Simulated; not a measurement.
# Cr2Br2O2, r2SCAN +U with spin-orbit coupling: a self-consistent calculation at fixed positions

Program: an electronic-structure code (development build), plane waves with its own PAW datasets. The cell is a crystal's, with a point defect. It was generated, and needn't be a real material.

## Input

Lengths are in Å, energies in eV and positions fractional. Keys for the starting density, mixing and convergence are left out.

```yaml
crystal:
  lattice:
    - [3.841467, 0.036955, 0.019847]
    - [0.030918, 3.231269, -0.027429]
    - [0.04295, -0.07095, 8.196751]
  atoms:
    - { symbol: Cr, position: [0.246925, 0.255498, 0.095233], spin: 3, spin_axis: [0.70829, -0.67163, -0.21735] }
    - { symbol: Br, position: [0.734742, 0.740481, 0.897763] }
    - { symbol: O, position: [0.265678, 0.761962, 0.974837] }
    - { symbol: O, position: [0.736294, 0.224196, 0.029278] }
    - { symbol: Cr, position: [0.236542, 0.755349, 0.320594], spin: 3, spin_axis: [0.70829, -0.67163, -0.21735] }
    - { symbol: Br, position: [0.745834, 0.232577, 0.678195] }
kpoints:
  mp_grid: { grid: [5, 6, 3], shift: [0.5, 0.0, 0.0] }
magnetization:
  noncollinear: true
  spin_orbit: true
scf:
  occupations: { method: cold, width: 0.0715 }
hamiltonian:
  pseudopotentials: { kind: paw_fr }
  xc: r2scan
  hubbard:
    projectors: all-electron-ortho-atomic
    sites: [{ species: Cr, l: d, u_eff: 1.26 }]
basis:
  ecutwfc: 500
```

## Result

- Free energy: -13468.2867 eV per cell, -2244.7145 eV per atom (its zero depends on the PAW datasets)
- Energy extrapolated to zero smearing: -13468.2862 eV per cell
- Valence electrons: 54
- k-points at the start of the run: 90
- Spin: spinor wavefunctions
- Total spin moment of the cell: about (1.4, -1.3, -0.4) μB

Electrons near each atom are the smooth valence density's integral over a sphere (radii in Å: Cr 1.40, Br 1.40, O 0.95). The spheres may overlap, only waves up to 11 Å⁻¹ are summed, and the values aren't ionic charges. The spin moments are the program's own, under a smooth weight round each atom that overlaps its neighbours', so an atom can show some of a neighbour's spin and they needn't add up to the total.

| Atom | Electrons | Spin moment (x, y, z), μB |
|---|---|---|
| Cr 1 | 14.22 | -1.91, 1.81, 0.59 |
| Br 2 | 7.02 | 0.00, -0.01, 0.00 |
| O 3 | 5.85 | -0.20, 0.19, 0.06 |
| O 4 | 5.83 | -0.13, 0.12, 0.04 |
| Cr 5 | 13.01 | 2.67, -2.54, -0.82 |
| Br 6 | 6.25 | 0.00, 0.00, 0.00 |

Eigenvalues of the Hubbard occupation matrices (spin and orbital together):

- Cr 1 3d: 0.08 0.10 0.14 0.20 0.22 0.31 0.83 0.90 0.95 0.96
- Cr 5 3d: 0.02 0.02 0.02 0.04 0.06 0.90 0.94 0.95 0.97 0.97

Long-wave Fourier components of the smooth valence density, as the integral over the cell of the density times exp(-iG·r), in electrons:

| h k l | d, Å | Re | Im |
|---|---|---|---|
| 0 0 1 | 8.195 | 18.7 | -10.1 |
| 0 0 2 | 4.098 | 4.85 | -1.50 |
| 1 0 0 | 3.841 | -0.25 | -13.6 |
| 1 0 1 | 3.492 | -20.0 | -4.18 |
| 1 0 -1 | 3.464 | 17.4 | -1.83 |
| 0 1 0 | 3.231 | 1.24 | -0.08 |
| 0 1 -1 | 3.023 | -2.26 | -8.22 |
| 0 1 1 | 2.988 | 2.95 | -8.21 |
| 1 0 2 | 2.817 | 0.00 | 1.85 |
| 1 0 -2 | 2.788 | -2.27 | 1.30 |
| 0 0 3 | 2.732 | 15.4 | -4.94 |
| 0 1 -2 | 2.558 | 20.7 | -6.52 |
| 0 1 2 | 2.516 | -19.6 | -6.40 |
| 1 1 0 | 2.496 | 7.65 | 0.81 |

This state isn't known to be the ground state.
